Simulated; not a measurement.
# PdCs2I6, HSE06: a self-consistent calculation at fixed positions

Program: an electronic-structure code (development build), plane waves with its own PAW datasets. The cell is strained, with displaced atoms. It was generated, and needn't be a real material.

## Input

Lengths are in Å, energies in eV and positions fractional. Keys for the starting density, mixing and convergence are left out.

```yaml
crystal:
  lattice:
    - [0.025304, 6.176758, 5.620218]
    - [5.831374, 0.08338, 5.562142]
    - [5.85471, 6.142018, 0.060043]
  atoms:
    - { symbol: Pd, position: [0.98864, 0.023476, 0.992825] }
    - { symbol: Cs, position: [0.233965, 0.240296, 0.248507] }
    - { symbol: Cs, position: [0.735811, 0.770869, 0.731673] }
    - { symbol: I, position: [0.720243, 0.225195, 0.265961] }
    - { symbol: I, position: [0.231401, 0.767335, 0.218942] }
    - { symbol: I, position: [0.222342, 0.782285, 0.788017] }
    - { symbol: I, position: [0.765315, 0.236364, 0.759307] }
    - { symbol: I, position: [0.276376, 0.208837, 0.761544] }
    - { symbol: I, position: [0.757663, 0.761734, 0.234654] }
kpoints:
  mp_grid: { grid: [2, 2, 2], shift: [0, 0, 0] }
magnetization:
  spin_polarized: false
scf:
  occupations: { method: gaussian, width: 0.1335 }
hamiltonian:
  pseudopotentials: { kind: paw }
  xc: hse06
basis:
  ecutwfc: 420
```

## Result

The hybrid ran on the mesh above. Its free energy and density were then corrected to a 3×3×3 mesh, by adding the change that a PBE run showed between the two meshes.

- Free energy: -63439.2061 eV per cell, -7048.8007 eV per atom (its zero depends on the PAW datasets)
- Valence electrons: 138
- k-points at the start of the run: 8
- Spin: not polarised

Electrons near each atom are the smooth valence density's integral over a sphere (radii in Å: Pd 1.40, Cs 1.40, I 1.40). The spheres may overlap, only waves up to 11 Å⁻¹ are summed, and the values aren't ionic charges.

| Atom | Electrons |
|---|---|
| Pd 1 | 17.17 |
| Cs 2 | 6.68 |
| Cs 3 | 6.69 |
| I 4 | 15.08 |
| I 5 | 15.03 |
| I 6 | 15.10 |
| I 7 | 15.05 |
| I 8 | 15.09 |
| I 9 | 15.06 |

Long-wave Fourier components of the smooth valence density, as its integral over the cell times exp(-iG·r), in electrons:

| h k l | d, Å | Re | Im |
|---|---|---|---|
| 1 1 1 | 6.787 | 28.1 | -0.42 |
| 1 0 0 | 6.751 | 17.6 | 1.41 |
| 0 0 1 | 6.695 | 24.0 | 0.58 |
| 0 1 0 | 6.662 | 30.7 | -2.13 |
| 1 0 1 | 6.117 | 32.7 | -4.92 |
| 0 1 1 | 5.830 | 32.9 | 8.14 |
| 1 1 0 | 5.560 | 30.9 | 2.85 |
| 1 1 2 | 4.237 | 0.84 | 3.34 |
| 1 -1 0 | 4.203 | -1.96 | -6.21 |
| 2 1 1 | 4.157 | -2.31 | 7.64 |
| 0 1 -1 | 4.074 | -1.14 | 0.02 |
| 1 2 1 | 4.024 | 0.51 | -1.65 |
| 1 0 -1 | 4.023 | -0.36 | -6.36 |
| 2 1 2 | 3.668 | 9.54 | 0.09 |

This state isn't known to be the ground state.
